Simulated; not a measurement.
# N2C2H6, PBE: a self-consistent calculation at fixed positions

Program: an electronic-structure code (development build), plane waves with its own PAW datasets. The system is an isolated atom, molecule or cluster in a periodic box.

## Input

Lengths are in Å, energies in eV and positions fractional. Keys for the starting density, mixing and convergence are left out.

```yaml
crystal:
  lattice:
    - [12.022405, 0.0, 0.0]
    - [0.0, 11.521404, 0.0]
    - [0.0, 0.0, 12.971347]
  atoms:
    - { symbol: "N", position: [0.47611285, 0.573102887, 0.578562817], spin: 0.25 }
    - { symbol: C, position: [0.447008994, 0.471744685, 0.60609291], spin: 0.25 }
    - { symbol: "N", position: [0.552306596, 0.580183983, 0.487784406], spin: 0.25 }
    - { symbol: C, position: [0.492167544, 0.552658616, 0.390484153], spin: 0.25 }
    - { symbol: H, position: [0.388417105, 0.462226403, 0.666728167], spin: 0.0 }
    - { symbol: H, position: [0.482142791, 0.393324468, 0.576887875], spin: 0.0 }
    - { symbol: H, position: [0.611582895, 0.521473278, 0.504576007], spin: 0.0 }
    - { symbol: H, position: [0.460950971, 0.462185733, 0.403771153], spin: 0.0 }
    - { symbol: H, position: [0.422113354, 0.606675532, 0.385372323], spin: 0.0 }
    - { symbol: H, position: [0.540852263, 0.560786039, 0.333271833], spin: 0.0 }
kpoints:
  mp_grid: { grid: [1, 1, 1], shift: [0.0, 0.0, 0.0] }
magnetization:
  spin_polarized: true
scf:
  occupations: { method: gaussian, width: 0.0259 }
hamiltonian:
  pseudopotentials: { kind: paw }
  xc: pbe
basis:
  ecutwfc: 420
total_charge: 1
```

## Result

- Free energy: -1356.8203 eV per cell, -135.6820 eV per atom (its zero depends on the PAW datasets)
- Energy extrapolated to zero smearing: -1356.8203 eV per cell
- Valence electrons: 23
- k-points at the start of the run: 1
- Spin: collinear
- Total spin moment of the cell: about 1.0 μB

Electrons near each atom are the smooth valence density's integral over a sphere (radii in Å: N 1.02, C 1.06, H 0.66). The spheres may overlap, only waves up to 11 Å⁻¹ are summed, and the values aren't ionic charges. The spin moments are the program's own, from other spheres that don't overlap.

| Atom | Electrons | Spin moment, μB |
|---|---|---|
| N 1 | 5.24 | 0.13 |
| C 2 | 4.79 | 0.01 |
| N 3 | 5.22 | 0.16 |
| C 4 | 4.80 | 0.01 |
| H 5 | 0.89 | 0.00 |
| H 6 | 0.89 | 0.01 |
| H 7 | 0.96 | 0.01 |
| H 8 | 0.82 | 0.03 |
| H 9 | 0.91 | 0.01 |
| H 10 | 1.07 | 0.00 |

Long-wave Fourier components of the smooth valence density, as its integral over the cell times exp(-iG·r), in electrons:

| h k l | d, Å | Re | Im |
|---|---|---|---|
| 0 0 1 | 12.971 | -18.8 | 1.15 |
| 1 0 0 | 12.022 | -21.3 | -1.16 |
| 0 1 0 | 11.521 | -20.4 | 5.12 |
| 1 0 1 | 8.818 | 18.8 | -0.46 |
| 1 0 -1 | 8.818 | 16.1 | 1.37 |
| 0 1 1 | 8.614 | 17.9 | -5.59 |
| 0 1 -1 | 8.614 | 15.5 | -3.42 |
| 1 1 0 | 8.318 | 18.2 | -3.72 |
| 1 -1 0 | 8.318 | 19.6 | 5.92 |
| 1 1 1 | 7.002 | -17.2 | 4.46 |
| 1 1 -1 | 7.002 | -12.4 | 3.06 |
| 1 -1 1 | 7.002 | -16.3 | -3.66 |
| 1 -1 -1 | 7.002 | -15.9 | -5.67 |
| 0 0 2 | 6.486 | 9.23 | -2.08 |

This state isn't known to be the ground state.
